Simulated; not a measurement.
# Mg2Ti2O6, LDA +U: a self-consistent calculation at fixed positions

Program: an electronic-structure code (development build), plane waves with its own PAW datasets. The cell matches entry 9010587 of the Crystallography Open Database, at 1.037 times its volume per atom.

## Input

Lengths are in Å, energies in eV and positions fractional. Keys for the starting density, mixing and convergence are left out.

```yaml
crystal:
  lattice:
    - [2.55948228, 1.47771419, 4.69153552]
    - [-2.55948228, 1.47771419, 4.69153552]
    - [0.0, -2.95543849, 4.69153552]
  atoms:
    - { symbol: Mg, position: [0.35986, 0.35986, 0.35986] }
    - { symbol: Mg, position: [0.64014, 0.64014, 0.64014] }
    - { symbol: Ti, position: [0.1459, 0.1459, 0.1459] }
    - { symbol: Ti, position: [0.8541, 0.8541, 0.8541] }
    - { symbol: O, position: [0.5649, 0.94801, 0.22434] }
    - { symbol: O, position: [0.22434, 0.5649, 0.94801] }
    - { symbol: O, position: [0.94801, 0.22434, 0.5649] }
    - { symbol: O, position: [0.4351, 0.05199, 0.77566] }
    - { symbol: O, position: [0.77566, 0.4351, 0.05199] }
    - { symbol: O, position: [0.05199, 0.77566, 0.4351] }
kpoints:
  mp_grid: { grid: [4, 4, 4], shift: [0.5, 0.5, 0.5] }
magnetization:
  spin_polarized: false
scf:
  occupations: { method: fermi_dirac }
hamiltonian:
  pseudopotentials: { kind: paw }
  xc: lda
  hubbard:
    projectors: all-electron-ortho-atomic
    sites: [{ species: Ti, l: d, u_eff: 3.28 }]
basis:
  ecutwfc: 420
```

## Result

- Free energy: -12045.0751 eV per cell, -1204.5075 eV per atom (its zero depends on the PAW datasets)
- Energy extrapolated to zero smearing: -12045.0751 eV per cell
- Valence electrons: 80
- k-points at the start of the run: 12
- Spin: not polarised

Electrons near each atom are the smooth valence density's integral over a sphere (radii in Å: Mg 1.40, Ti 1.40, O 0.95). The spheres may overlap, only waves up to 11 Å⁻¹ are summed, and the values aren't ionic charges.

| Atom | Electrons |
|---|---|
| Mg 1 | 9.49 |
| Mg 2 | 9.49 |
| Ti 3 | 11.89 |
| Ti 4 | 11.89 |
| O 5 | 5.74 |
| O 6 | 5.74 |
| O 7 | 5.74 |
| O 8 | 5.74 |
| O 9 | 5.74 |
| O 10 | 5.74 |

Eigenvalues of the Hubbard occupation matrices (for one spin):

- Ti 3 3d: 0.17 0.17 0.17 0.30 0.30
- Ti 4 3d: 0.17 0.17 0.17 0.30 0.30

Long-wave Fourier components of the smooth valence density, as its integral over the cell times exp(-iG·r), in electrons:

| h k l | d, Å | Re | Im |
|---|---|---|---|
| 1 1 1 | 4.691 | -5.12 | 0.00 |
| 0 0 1 | 4.228 | 2.47 | 0.00 |
| 0 1 0 | 4.228 | 2.47 | 0.00 |
| 1 0 0 | 4.228 | 2.47 | 0.00 |
| 0 1 1 | 3.751 | -10.1 | 0.00 |
| 1 0 1 | 3.751 | -10.1 | 0.00 |
| 1 1 0 | 3.751 | -10.1 | 0.00 |
| 1 1 2 | 2.756 | -22.0 | 0.00 |
| 1 2 1 | 2.756 | -22.0 | 0.00 |
| 2 1 1 | 2.756 | -22.0 | 0.00 |
| 0 1 -1 | 2.559 | 14.0 | 0.00 |
| 1 0 -1 | 2.559 | 14.0 | 0.00 |
| 1 -1 0 | 2.559 | 14.0 | 0.00 |
| 2 1 2 | 2.376 | 1.31 | 0.00 |

This state isn't known to be the ground state.
